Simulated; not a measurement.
# ZnF6In, r2SCAN: a self-consistent calculation at fixed positions

Program: an electronic-structure code (development build), plane waves with its own PAW datasets. The cell is a known structure type with other elements put in, then strained and with its atoms displaced. It was generated, and needn't be a real material.

## Input

Lengths are in Å, energies in eV and positions fractional. Keys for the starting density, mixing and convergence are left out.

```yaml
crystal:
  lattice:
    - [5.163552, -0.199717, 0.043042]
    - [-2.754736, 4.746902, -0.095001]
    - [-2.601468, 1.57404, 4.715953]
  atoms:
    - { symbol: Zn, position: [0.483255, 0.537835, 0.485597] }
    - { symbol: F, position: [0.436009, 0.971388, 0.244145] }
    - { symbol: F, position: [0.074231, 0.228168, 0.28409] }
    - { symbol: F, position: [0.761152, 0.530145, 0.256695] }
    - { symbol: F, position: [0.531556, 0.983485, 0.742405] }
    - { symbol: F, position: [0.96514, 0.795254, 0.755901] }
    - { symbol: F, position: [0.210867, 0.43267, 0.768163] }
    - { symbol: In, position: [0.043981, 0.982989, 0.024065] }
kpoints:
  mp_grid: { grid: [4, 4, 4], shift: [0.5, 0.5, 0.5] }
magnetization:
  spin_polarized: false
scf:
  occupations: { method: fermi_dirac, width: 0.0294 }
  lower_state_search: "off"
hamiltonian:
  pseudopotentials: { kind: paw }
  xc: r2scan
basis:
  ecutwfc: 500
```

## Result

- Free energy: -13793.5840 eV per cell, -1724.1980 eV per atom (its zero depends on the PAW datasets)
- Energy extrapolated to zero smearing: -13793.5574 eV per cell
- Valence electrons: 67
- k-points at the start of the run: 32
- Spin: not polarised

Electrons near each atom are the smooth valence density's integral over a sphere (radii in Å: Zn 1.40, F 0.96, In 1.40). The spheres may overlap, only waves up to 11 Å⁻¹ are summed, and the values aren't ionic charges.

| Atom | Electrons |
|---|---|
| Zn 1 | 10.64 |
| F 2 | 6.78 |
| F 3 | 6.64 |
| F 4 | 6.60 |
| F 5 | 6.52 |
| F 6 | 6.69 |
| F 7 | 6.63 |
| In 8 | 11.74 |

Long-wave Fourier components of the smooth valence density, as its integral over the cell times exp(-iG·r), in electrons:

| h k l | d, Å | Re | Im |
|---|---|---|---|
| 0 0 1 | 4.760 | -0.86 | -2.33 |
| 0 1 0 | 4.449 | 3.22 | 3.46 |
| 1 -1 -1 | 4.389 | 4.48 | -5.13 |
| 1 0 0 | 4.173 | 1.27 | -6.01 |
| 1 -1 0 | 3.951 | 13.5 | -0.12 |
| 0 1 1 | 3.835 | 9.60 | 0.85 |
| 1 0 -1 | 3.728 | 12.7 | -2.74 |
| 0 1 -1 | 2.871 | 20.9 | -0.92 |
| 1 -1 -2 | 2.795 | 20.4 | -1.40 |
| 1 0 1 | 2.761 | 17.2 | -0.47 |
| 1 -2 -1 | 2.743 | -0.06 | 0.48 |
| 2 -1 -1 | 2.576 | 1.15 | -0.15 |
| 1 1 0 | 2.566 | -0.72 | -5.03 |
| 1 -1 1 | 2.466 | -5.71 | -6.62 |

This state isn't known to be the ground state.
